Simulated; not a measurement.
# H2, PBE: a self-consistent calculation at fixed positions

Program: an electronic-structure code (development build), plane waves with its own PAW datasets. The cell is a crystal's, with a point defect. It was generated, and needn't be a real material.

## Input

Lengths are in Å, energies in eV and positions fractional. Keys for the starting density, mixing and convergence are left out.

```yaml
crystal:
  lattice:
    - [-0.003389, 2.209649, 2.259033]
    - [2.231461, 0.003632, 2.252012]
    - [2.255993, 2.227159, -0.020899]
  atoms:
    - { symbol: H, position: [0.283191, 0.205495, 0.251401] }
    - { symbol: H, position: [0.80199, 0.758375, 0.759121] }
kpoints:
  mp_grid: { grid: [7, 7, 7], shift: [0.5, 0.5, 0.5] }
magnetization:
  spin_polarized: false
scf:
  occupations: { method: fermi_dirac, width: 0.067 }
hamiltonian:
  pseudopotentials: { kind: paw }
  xc: pbe
basis:
  ecutwfc: 420
```

## Result

- Free energy: -27.7898 eV per cell, -13.8949 eV per atom (its zero depends on the PAW datasets)
- Energy extrapolated to zero smearing: -27.7873 eV per cell
- Valence electrons: 2
- k-points at the start of the run: 172
- Spin: not polarised

Electrons near each atom are the smooth valence density's integral over a sphere (radii in Å: H 0.66). The spheres may overlap, only waves up to 11 Å⁻¹ are summed, and the values aren't ionic charges.

| Atom | Electrons |
|---|---|
| H 1 | 0.39 |
| H 2 | 0.39 |

Long-wave Fourier components of the smooth valence density, as its integral over the cell times exp(-iG·r), in electrons:

| h k l | d, Å | Re | Im |
|---|---|---|---|
| 0 0 1 | 2.613 | 0.03 | 0.00 |
| 1 0 0 | 2.586 | 0.06 | -0.02 |
| 1 1 1 | 2.582 | -0.27 | 0.05 |
| 0 1 0 | 2.576 | 0.18 | 0.02 |
| 1 1 0 | 2.266 | -0.67 | 0.10 |
| 0 1 1 | 2.245 | -0.68 | -0.05 |
| 1 0 1 | 2.216 | -0.65 | 0.20 |
| 1 0 -1 | 1.605 | 0.35 | -0.08 |
| 0 1 -1 | 1.589 | 0.34 | 0.05 |
| 1 2 1 | 1.585 | 0.32 | -0.02 |
| 1 1 2 | 1.585 | 0.33 | -0.07 |
| 2 1 1 | 1.580 | 0.30 | -0.14 |
| 1 -1 0 | 1.570 | 0.32 | -0.13 |
| 1 1 -1 | 1.371 | 0.05 | -0.01 |

This state isn't known to be the ground state.
